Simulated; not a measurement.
# PbPu3, PBE: a self-consistent calculation at fixed positions

Program: an electronic-structure code (development build), plane waves with its own PAW datasets. The cell matches entry 1523091 of the Crystallography Open Database, at 1.040 times its volume per atom.

## Input

Lengths are in Å, energies in eV and positions fractional. Keys for the starting density, mixing and convergence are left out.

```yaml
crystal:
  lattice:
    - [4.79960947, 0.0, 0.0]
    - [0.0, 4.79960947, 0.0]
    - [0.0, 0.0, 4.79960947]
  atoms:
    - { symbol: Pb, position: [0.0, 0.0, 0.0], spin: 0.0 }
    - { symbol: Pu, position: [0.0, 0.5, 0.5], spin: 5.0 }
    - { symbol: Pu, position: [0.5, 0.0, 0.5], spin: 5.0 }
    - { symbol: Pu, position: [0.5, 0.5, 0.0], spin: 5.0 }
kpoints:
  mp_grid: { grid: [4, 4, 4], shift: [0.0, 0.0, 0.0] }
magnetization:
  spin_polarized: true
scf:
  occupations: { method: fermi_dirac }
hamiltonian:
  pseudopotentials: { kind: paw }
  xc: pbe
basis:
  ecutwfc: 420
```

## Result

- Free energy: -57122.5474 eV per cell, -14280.6368 eV per atom (its zero depends on the PAW datasets)
- Energy extrapolated to zero smearing: -57122.3251 eV per cell
- Valence electrons: 62
- k-points at the start of the run: 10
- Spin: collinear
- Total spin moment of the cell: about 18.0 μB

Electrons near each atom are the smooth valence density's integral over a sphere (radii in Å: Pb 1.40, Pu 1.40). The spheres may overlap, only waves up to 11 Å⁻¹ are summed, and the values aren't ionic charges. The spin moments are the program's own, from other spheres that don't overlap.

| Atom | Electrons | Spin moment, μB |
|---|---|---|
| Pb 1 | 12.22 | -0.12 |
| Pu 2 | 13.38 | 5.53 |
| Pu 3 | 13.38 | 5.53 |
| Pu 4 | 13.38 | 5.53 |

Long-wave Fourier components of the smooth valence density, as the integral over the cell of the density times exp(-iG·r), in electrons:

| h k l | d, Å | Re | Im |
|---|---|---|---|
| 0 0 1 | 4.800 | -0.82 | 0.00 |
| 0 1 0 | 4.800 | -0.82 | 0.00 |
| 1 0 0 | 4.800 | -0.82 | 0.00 |
| 0 1 1 | 3.394 | -0.09 | 0.00 |
| 0 1 -1 | 3.394 | -0.09 | 0.00 |
| 1 0 1 | 3.394 | -0.09 | 0.00 |
| 1 0 -1 | 3.394 | -0.09 | 0.00 |
| 1 1 0 | 3.394 | -0.09 | 0.00 |
| 1 -1 0 | 3.394 | -0.09 | 0.00 |
| 1 1 1 | 2.771 | 26.8 | 0.00 |
| 1 1 -1 | 2.771 | 26.8 | 0.00 |
| 1 -1 1 | 2.771 | 26.8 | 0.00 |
| 1 -1 -1 | 2.771 | 26.8 | 0.00 |
| 0 0 2 | 2.400 | 21.5 | 0.00 |

This state isn't known to be the ground state. An open f shell has many self-consistent states, and a run often ends in a higher one.
